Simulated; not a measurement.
# S, PBE: a self-consistent calculation at fixed positions

Program: an electronic-structure code (development build), plane waves with its own PAW datasets. The system is an isolated atom, molecule or cluster in a periodic box.

## Input

Lengths are in Å, energies in eV and positions fractional. Keys for the starting density, mixing and convergence are left out.

```yaml
crystal:
  lattice:
    - [7.33087, 0.0, 0.0]
    - [0.0, 7.3191, 0.0]
    - [0.0, 0.0, 7.916934]
  atoms:
    - { symbol: S, position: [0.483791, 0.809944, 0.861108] }
kpoints:
  mp_grid: { grid: [1, 1, 1], shift: [0.0, 0.0, 0.0] }
magnetization:
  spin_polarized: false
scf:
  occupations: { method: fermi_dirac }
  lower_state_search: "off"
hamiltonian:
  pseudopotentials: { kind: paw }
  xc: pbe
basis:
  ecutwfc: 420
```

## Result

- Free energy: -898.3384 eV per cell, -898.3384 eV per atom (its zero depends on the PAW datasets)
- Energy extrapolated to zero smearing: -898.1475 eV per cell
- Valence electrons: 6
- k-points at the start of the run: 1
- Spin: not polarised

Electrons near each atom are the smooth valence density's integral over a sphere (radii in Å: S 1.32). The spheres may overlap, only waves up to 11 Å⁻¹ are summed, and the values aren't ionic charges.

| Atom | Electrons |
|---|---|
| S 1 | 4.70 |

Long-wave Fourier components of the smooth valence density, as its integral over the cell times exp(-iG·r), in electrons:

| h k l | d, Å | Re | Im |
|---|---|---|---|
| 0 0 1 | 7.917 | 3.38 | 4.03 |
| 1 0 0 | 7.331 | -5.12 | -0.52 |
| 0 1 0 | 7.319 | 1.89 | 4.78 |
| 1 0 1 | 5.379 | -2.54 | -3.74 |
| 1 0 -1 | 5.379 | -3.24 | 3.15 |
| 0 1 1 | 5.374 | -2.15 | 3.97 |
| 0 1 -1 | 5.374 | 4.29 | 1.43 |
| 1 1 0 | 5.179 | -1.20 | -4.26 |
| 1 -1 0 | 5.179 | -2.04 | 3.93 |
| 1 1 1 | 4.334 | 2.19 | -3.22 |
| 1 1 -1 | 4.334 | -3.55 | -1.60 |
| 1 -1 1 | 4.334 | -3.80 | 0.85 |
| 1 -1 -1 | 4.334 | 1.50 | 3.60 |
| 0 0 2 | 3.958 | -0.62 | 3.53 |

This state isn't known to be the ground state.
